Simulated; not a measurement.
# Pr2O4, r2SCAN +U: a self-consistent calculation at fixed positions

Program: an electronic-structure code (development build), plane waves with its own PAW datasets. The cell is a known structure type with other elements put in, at an estimated volume. It was generated, and needn't be a real material.

## Input

Lengths are in Å, energies in eV and positions fractional. Keys for the starting density, mixing and convergence are left out.

```yaml
crystal:
  lattice:
    - [2.65985561, 2.65985561, 0.0]
    - [-2.65985561, 2.65985561, 0.0]
    - [0.0, 0.0, 5.31971122]
  atoms:
    - { symbol: Pr, position: [0.0, 0.0, 0.0], spin: 1.0 }
    - { symbol: Pr, position: [0.5, 0.5, 0.5], spin: 1.0 }
    - { symbol: O, position: [0.5, 0.0, 0.25] }
    - { symbol: O, position: [0.0, 0.5, 0.75] }
    - { symbol: O, position: [0.5, 0.0, 0.75] }
    - { symbol: O, position: [0.0, 0.5, 0.25] }
kpoints:
  mp_grid: { grid: [5, 5, 4], shift: [0.0, 0.0, 0.5] }
magnetization:
  spin_polarized: true
scf:
  occupations: { method: fermi_dirac, width: 0.027 }
hamiltonian:
  pseudopotentials: { kind: paw }
  xc: r2scan
  hubbard:
    projectors: all-electron-ortho-atomic
    sites: [{ species: Pr, l: f, u_eff: 6.33 }]
basis:
  ecutwfc: 500
```

## Result

- Free energy: -16176.8972 eV per cell, -2696.1495 eV per atom (its zero depends on the PAW datasets)
- Energy extrapolated to zero smearing: -16176.8972 eV per cell
- Valence electrons: 50
- k-points at the start of the run: 50 (the crystal's symmetry wasn't imposed)
- Spin: collinear
- Total spin moment of the cell: about 2.0 μB

Electrons near each atom are the smooth valence density's integral over a sphere (radii in Å: Pr 1.40, O 0.95). The spheres may overlap, only waves up to 11 Å⁻¹ are summed, and the values aren't ionic charges. The spin moments are the program's own, from other spheres that don't overlap.

| Atom | Electrons | Spin moment, μB |
|---|---|---|
| Pr 1 | 10.47 | 1.12 |
| Pr 2 | 10.47 | 1.12 |
| O 3 | 5.79 | -0.09 |
| O 4 | 5.79 | -0.09 |
| O 5 | 5.79 | -0.09 |
| O 6 | 5.79 | -0.09 |

Long-wave Fourier components of the smooth valence density, as its integral over the cell times exp(-iG·r), in electrons:

| h k l | d, Å | Re | Im |
|---|---|---|---|
| 0 1 1 | 3.071 | 11.3 | 0.00 |
| 0 1 -1 | 3.071 | 11.3 | 0.00 |
| 1 0 1 | 3.071 | 11.3 | 0.00 |
| 1 0 -1 | 3.071 | 11.3 | 0.00 |
| 0 0 2 | 2.660 | -7.89 | 0.00 |
| 1 1 0 | 2.660 | -7.90 | 0.00 |
| 1 -1 0 | 2.660 | -7.89 | 0.00 |
| 0 2 0 | 1.881 | 14.7 | 0.00 |
| 1 1 2 | 1.881 | 14.7 | 0.00 |
| 1 1 -2 | 1.881 | 14.7 | 0.00 |
| 1 -1 2 | 1.881 | 14.7 | 0.00 |
| 1 -1 -2 | 1.881 | 14.7 | 0.00 |
| 2 0 0 | 1.881 | 14.7 | 0.00 |
| 0 2 1 | 1.773 | 0.03 | 0.00 |

This state isn't known to be the ground state. An open f shell has many self-consistent states, and a run often ends in a higher one.
